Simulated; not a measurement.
# YbNi2Al4, a composed functional: a self-consistent calculation at fixed positions

Program: an electronic-structure code (development build), plane waves with its own PAW datasets. The cell is a crystal's, with a point defect. It was generated, and needn't be a real material.

## Input

Lengths are in Å, energies in eV and positions fractional. Keys for the starting density, mixing and convergence are left out.

```yaml
crystal:
  lattice:
    - [4.191434, 0.050752, 0.00232]
    - [2.033606, -5.057153, 0.025774]
    - [-0.003918, 0.03397, -6.923559]
  atoms:
    - { symbol: Yb, position: [0.531932, 0.877408, 0.257579] }
    - { symbol: Ni, position: [0.662516, 0.626242, 0.766011] }
    - { symbol: Ni, position: [0.277332, 0.43045, 0.221866] }
    - { symbol: Al, position: [0.182976, 0.697901, 0.936154] }
    - { symbol: Al, position: [0.838455, 0.32563, 0.408338] }
    - { symbol: Al, position: [0.834203, 0.309314, 0.043518] }
    - { symbol: Al, position: [0.154847, 0.702858, 0.56635] }
kpoints:
  mp_grid: { grid: [5, 4, 3], shift: [0.5, 0.0, 0.0] }
magnetization:
  spin_polarized: false
scf:
  occupations: { method: fermi_dirac }
  lower_state_search: "off"
hamiltonian:
  pseudopotentials: { kind: paw }
  xc: { exchange: { rpw86: 0.71, rpbe: 0.29 }, correlation: lyp }
basis:
  ecutwfc: 420
```

## Result

- Free energy: -27747.5601 eV per cell, -3963.9372 eV per atom (its zero depends on the PAW datasets)
- Energy extrapolated to zero smearing: -27747.4643 eV per cell
- Valence electrons: 72
- k-points at the start of the run: 31
- Spin: not polarised

Electrons near each atom are the smooth valence density's integral over a sphere (radii in Å: Yb 1.40, Ni 1.38, Al 1.40). The spheres may overlap, only waves up to 11 Å⁻¹ are summed, and the values aren't ionic charges.

| Atom | Electrons |
|---|---|
| Yb 1 | 22.07 |
| Ni 2 | 17.66 |
| Ni 3 | 17.81 |
| Al 4 | 2.29 |
| Al 5 | 2.10 |
| Al 6 | 2.14 |
| Al 7 | 2.08 |

Long-wave Fourier components of the smooth valence density, as its integral over the cell times exp(-iG·r), in electrons:

| h k l | d, Å | Re | Im |
|---|---|---|---|
| 0 0 1 | 6.923 | 3.97 | -21.8 |
| 0 1 0 | 5.081 | -13.9 | 19.1 |
| 0 1 -1 | 4.116 | 1.75 | 9.67 |
| 0 1 1 | 4.077 | -10.2 | -11.4 |
| 1 0 0 | 3.908 | -26.6 | 1.61 |
| 1 1 0 | 3.841 | -20.4 | -10.3 |
| 0 0 2 | 3.462 | -43.5 | -0.10 |
| 1 0 1 | 3.407 | -22.1 | 10.6 |
| 1 0 -1 | 3.399 | 21.1 | -13.4 |
| 1 1 -1 | 3.366 | -17.2 | -13.6 |
| 1 1 1 | 3.352 | 17.0 | 16.4 |
| 0 1 -2 | 2.874 | 13.5 | -18.2 |
| 0 1 2 | 2.848 | 3.88 | -11.6 |
| 1 -1 0 | 2.666 | 10.2 | 20.0 |

This state isn't known to be the ground state.
